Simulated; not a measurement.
# F4Cs2Ag, r2SCAN: a self-consistent calculation at fixed positions

Program: an electronic-structure code (development build), plane waves with its own PAW datasets. The cell is a known structure type with other elements put in, at an estimated volume, with no exact symmetry. It was generated, and needn't be a real material.

## Input

Lengths are in Å, energies in eV and positions fractional. Keys for the starting density, mixing and convergence are left out.

```yaml
crystal:
  lattice:
    - [0.00720144, 4.45959224, -0.00136235]
    - [4.456732, 0.00720144, 0.00498998]
    - [2.22423808, 2.23550764, -6.90740072]
  atoms:
    - { symbol: F, position: [0.168428, 0.16422, 0.673205] }
    - { symbol: F, position: [0.863435, 0.850296, 0.287338] }
    - { symbol: Cs, position: [0.359361, 0.339806, 0.276604] }
    - { symbol: Cs, position: [0.586611, 0.632555, 0.742476] }
    - { symbol: F, position: [0.552066, 0.01674, 0.995964] }
    - { symbol: F, position: [0.999876, 0.506412, 0.992475] }
    - { symbol: Ag, position: [0.972068, 0.035831, 0.027511] }
kpoints:
  mp_grid: { grid: [4, 4, 3], shift: [0.0, 0.5, 0.0] }
magnetization:
  spin_polarized: false
scf:
  occupations: { method: fermi_dirac, width: 0.0118 }
  lower_state_search: "off"
hamiltonian:
  pseudopotentials: { kind: paw }
  xc: r2scan
basis:
  ecutwfc: 500
```

## Result

- Free energy: -22217.3462 eV per cell, -3173.9066 eV per atom (its zero depends on the PAW datasets)
- Energy extrapolated to zero smearing: -22217.3432 eV per cell
- Valence electrons: 65
- k-points at the start of the run: 24
- Spin: not polarised

Electrons near each atom are the smooth valence density's integral over a sphere (radii in Å: F 0.96, Cs 1.40, Ag 1.40). The spheres may overlap, only waves up to 11 Å⁻¹ are summed, and the values aren't ionic charges.

| Atom | Electrons |
|---|---|
| F 1 | 6.67 |
| F 2 | 6.80 |
| Cs 3 | 6.72 |
| Cs 4 | 6.73 |
| F 5 | 6.75 |
| F 6 | 6.74 |
| Ag 7 | 18.52 |

Long-wave Fourier components of the smooth valence density, as the integral over the cell of the density times exp(-iG·r), in electrons:

| h k l | d, Å | Re | Im |
|---|---|---|---|
| 0 0 1 | 6.909 | 24.3 | -2.86 |
| 1 0 1 | 4.245 | 16.8 | 1.79 |
| 0 1 0 | 4.244 | 15.6 | -4.66 |
| 1 0 0 | 4.243 | 15.0 | 2.59 |
| 0 1 1 | 4.239 | 14.0 | -5.94 |
| 0 0 2 | 3.455 | 8.50 | -5.20 |
| 0 1 -1 | 3.207 | 7.82 | 1.80 |
| 1 0 2 | 3.205 | 8.06 | -1.48 |
| 1 0 -1 | 3.203 | 6.69 | 9.74 |
| 0 1 2 | 3.199 | 5.32 | -10.1 |
| 1 1 1 | 3.158 | 19.7 | 0.36 |
| 1 -1 0 | 3.147 | 18.5 | 5.94 |
| 1 1 0 | 2.873 | -2.44 | 2.32 |
| 1 1 2 | 2.871 | -3.67 | -3.44 |

This state isn't known to be the ground state.
